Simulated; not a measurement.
# NaBr, PBE: a self-consistent calculation at fixed positions

Program: an electronic-structure code (development build), plane waves with its own PAW datasets. The cell is a known structure type with other elements put in, at an estimated volume. It was generated, and needn't be a real material.

## Input

Lengths are in Å, energies in eV and positions fractional. Keys for the starting density, mixing and convergence are left out.

```yaml
crystal:
  lattice:
    - [0.0, 3.045673, 3.045673]
    - [3.045673, 0.0, 3.045673]
    - [3.045673, 3.045673, 0.0]
  atoms:
    - { symbol: Na, position: [0.0, 0.0, 0.0] }
    - { symbol: Br, position: [0.5, 0.5, 0.5] }
kpoints:
  mp_grid: { grid: [5, 5, 5], shift: [0.0, 0.0, 0.0] }
magnetization:
  spin_polarized: false
scf:
  occupations: { method: fermi_dirac }
  lower_state_search: "off"
hamiltonian:
  pseudopotentials: { kind: paw }
  xc: pbe
basis:
  ecutwfc: 420
```

## Result

- Free energy: -4272.7612 eV per cell, -2136.3806 eV per atom (its zero depends on the PAW datasets)
- Energy extrapolated to zero smearing: -4272.7612 eV per cell
- Valence electrons: 16
- k-points at the start of the run: 10
- Spin: not polarised

Electrons near each atom are the smooth valence density's integral over a sphere (radii in Å: Na 1.40, Br 1.40). The spheres may overlap, only waves up to 11 Å⁻¹ are summed, and the values aren't ionic charges.

| Atom | Electrons |
|---|---|
| Na 1 | 8.19 |
| Br 2 | 6.10 |

Long-wave Fourier components of the smooth valence density, as its integral over the cell times exp(-iG·r), in electrons:

| h k l | d, Å | Re | Im |
|---|---|---|---|
| 0 0 1 | 3.517 | 3.29 | 0.00 |
| 0 1 0 | 3.517 | 3.29 | 0.00 |
| 1 0 0 | 3.517 | 3.29 | 0.00 |
| 1 1 1 | 3.517 | 3.29 | 0.00 |
| 0 1 1 | 3.046 | 9.65 | 0.00 |
| 1 0 1 | 3.046 | 9.65 | 0.00 |
| 1 1 0 | 3.046 | 9.65 | 0.00 |
| 0 1 -1 | 2.154 | 6.70 | 0.00 |
| 1 0 -1 | 2.154 | 6.70 | 0.00 |
| 1 1 2 | 2.154 | 6.70 | 0.00 |
| 1 -1 0 | 2.154 | 6.70 | 0.00 |
| 1 2 1 | 2.154 | 6.70 | 0.00 |
| 2 1 1 | 2.154 | 6.70 | 0.00 |
| 0 1 2 | 1.837 | 4.59 | 0.00 |

This state isn't known to be the ground state.
